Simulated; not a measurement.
# Rb2F6Ge, PBE: a self-consistent calculation at fixed positions

Program: an electronic-structure code (development build), plane waves with its own PAW datasets. The cell is disordered. It was generated, and needn't be a real material.

## Input

Lengths are in Å, energies in eV and positions fractional. Keys for the starting density, mixing and convergence are left out.

```yaml
crystal:
  lattice:
    - [5.180915, 1.415313, 0.218719]
    - [0.329949, 5.317881, 1.330784]
    - [0.01633, -0.432479, 5.386936]
  atoms:
    - { symbol: Rb, position: [0.022022, 0.816542, 0.275692] }
    - { symbol: Rb, position: [0.688212, 0.328411, 0.717985] }
    - { symbol: F, position: [0.551611, 0.504667, 0.20502] }
    - { symbol: F, position: [0.554957, 0.862142, 0.585434] }
    - { symbol: F, position: [0.915056, 0.759232, 0.787102] }
    - { symbol: F, position: [0.213983, 0.091287, 0.634072] }
    - { symbol: F, position: [0.163464, 0.407107, 0.663309] }
    - { symbol: F, position: [0.542646, 0.194699, 0.288207] }
    - { symbol: Ge, position: [0.207244, 0.293383, 0.053201] }
kpoints:
  mp_grid: { grid: [4, 4, 4], shift: [0.5, 0.0, 0.0] }
magnetization:
  spin_polarized: false
scf:
  occupations: { method: fermi_dirac }
  lower_state_search: "off"
hamiltonian:
  pseudopotentials: { kind: paw }
  xc: pbe
basis:
  ecutwfc: 420
```

## Result

- Free energy: -15672.5625 eV per cell, -1741.3958 eV per atom (its zero depends on the PAW datasets)
- Energy extrapolated to zero smearing: -15672.4479 eV per cell
- Valence electrons: 74
- k-points at the start of the run: 32
- Spin: not polarised

Electrons near each atom are the smooth valence density's integral over a sphere (radii in Å: Rb 1.40, F 0.96, Ge 1.40). The spheres may overlap, only waves up to 11 Å⁻¹ are summed, and the values aren't ionic charges.

| Atom | Electrons |
|---|---|
| Rb 1 | 7.50 |
| Rb 2 | 7.51 |
| F 3 | 6.63 |
| F 4 | 6.54 |
| F 5 | 6.60 |
| F 6 | 6.58 |
| F 7 | 6.66 |
| F 8 | 6.65 |
| Ge 9 | 12.38 |

Long-wave Fourier components of the smooth valence density, as its integral over the cell times exp(-iG·r), in electrons:

| h k l | d, Å | Re | Im |
|---|---|---|---|
| 0 0 1 | 5.328 | -2.80 | 3.73 |
| 0 1 0 | 5.126 | -3.24 | -12.3 |
| 1 0 0 | 5.085 | -1.02 | -8.51 |
| 1 1 0 | 4.389 | -12.7 | 7.78 |
| 0 1 1 | 4.044 | -10.9 | -5.04 |
| 1 0 -1 | 3.740 | 6.48 | -13.6 |
| 1 0 1 | 3.620 | 4.86 | 4.31 |
| 1 1 1 | 3.594 | 5.11 | -6.89 |
| 0 1 -1 | 3.421 | -5.80 | -8.49 |
| 1 1 -1 | 3.213 | -7.65 | 13.5 |
| 1 -1 0 | 3.138 | 14.3 | -6.51 |
| 1 -1 -1 | 2.860 | 14.4 | 3.84 |
| 0 0 2 | 2.664 | -13.5 | -17.8 |
| 1 2 0 | 2.661 | -6.21 | 3.29 |

This state isn't known to be the ground state.
